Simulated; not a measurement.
# Br3Cd2, r2SCAN: a self-consistent calculation at fixed positions

Program: an electronic-structure code (development build), plane waves with its own PAW datasets. The cell is a crystal's, with a point defect. It was generated, and needn't be a real material.

## Input

Lengths are in Å, energies in eV and positions fractional. Keys for the starting density, mixing and convergence are left out.

```yaml
crystal:
  lattice:
    - [2.047841, 3.547293, 0.008297]
    - [-2.013257, 3.527326, -0.008525]
    - [0.053023, -0.000415, 12.664118]
  atoms:
    - { symbol: Br, position: [0.344202, 0.333854, 0.999989] }
    - { symbol: Br, position: [0.697594, 0.642046, 0.496851] }
    - { symbol: Cd, position: [0.346403, 0.322608, 0.383233] }
    - { symbol: Cd, position: [0.706851, 0.625782, 0.872795] }
    - { symbol: Br, position: [0.00174, 0.016609, 0.748476] }
kpoints:
  mp_grid: { grid: [5, 5, 2], shift: [0.5, 0.0, 0.5] }
magnetization:
  spin_polarized: false
scf:
  occupations: { method: fermi_dirac }
  lower_state_search: "off"
hamiltonian:
  pseudopotentials: { kind: paw }
  xc: r2scan
basis:
  ecutwfc: 500
```

## Result

- Free energy: -24918.3906 eV per cell, -4983.6781 eV per atom (its zero depends on the PAW datasets)
- Energy extrapolated to zero smearing: -24918.3624 eV per cell
- Valence electrons: 61
- k-points at the start of the run: 25
- Spin: not polarised

Electrons near each atom are the smooth valence density's integral over a sphere (radii in Å: Br 1.40, Cd 1.40). The spheres may overlap, only waves up to 11 Å⁻¹ are summed, and the values aren't ionic charges.

| Atom | Electrons |
|---|---|
| Br 1 | 6.07 |
| Br 2 | 6.10 |
| Cd 3 | 18.55 |
| Cd 4 | 18.51 |
| Br 5 | 6.09 |

Long-wave Fourier components of the smooth valence density, as its integral over the cell times exp(-iG·r), in electrons:

| h k l | d, Å | Re | Im |
|---|---|---|---|
| 0 0 1 | 12.664 | -0.95 | 7.43 |
| 0 0 2 | 6.332 | 7.08 | 35.8 |
| 0 0 3 | 4.221 | -2.17 | -6.84 |
| 1 1 0 | 3.537 | -14.4 | -0.12 |
| 1 0 0 | 3.537 | -11.9 | 2.46 |
| 0 1 0 | 3.507 | -17.3 | -3.49 |
| 1 0 1 | 3.413 | -15.3 | 18.6 |
| 1 1 -1 | 3.407 | -17.2 | -15.1 |
| 1 1 1 | 3.407 | 18.4 | -8.85 |
| 1 0 -1 | 3.400 | 20.4 | 5.98 |
| 0 1 -1 | 3.386 | 13.6 | 10.5 |
| 0 1 1 | 3.373 | -17.5 | 11.5 |
| 0 0 4 | 3.166 | -18.1 | 2.50 |
| 1 0 2 | 3.097 | -8.48 | -12.7 |

This state isn't known to be the ground state.
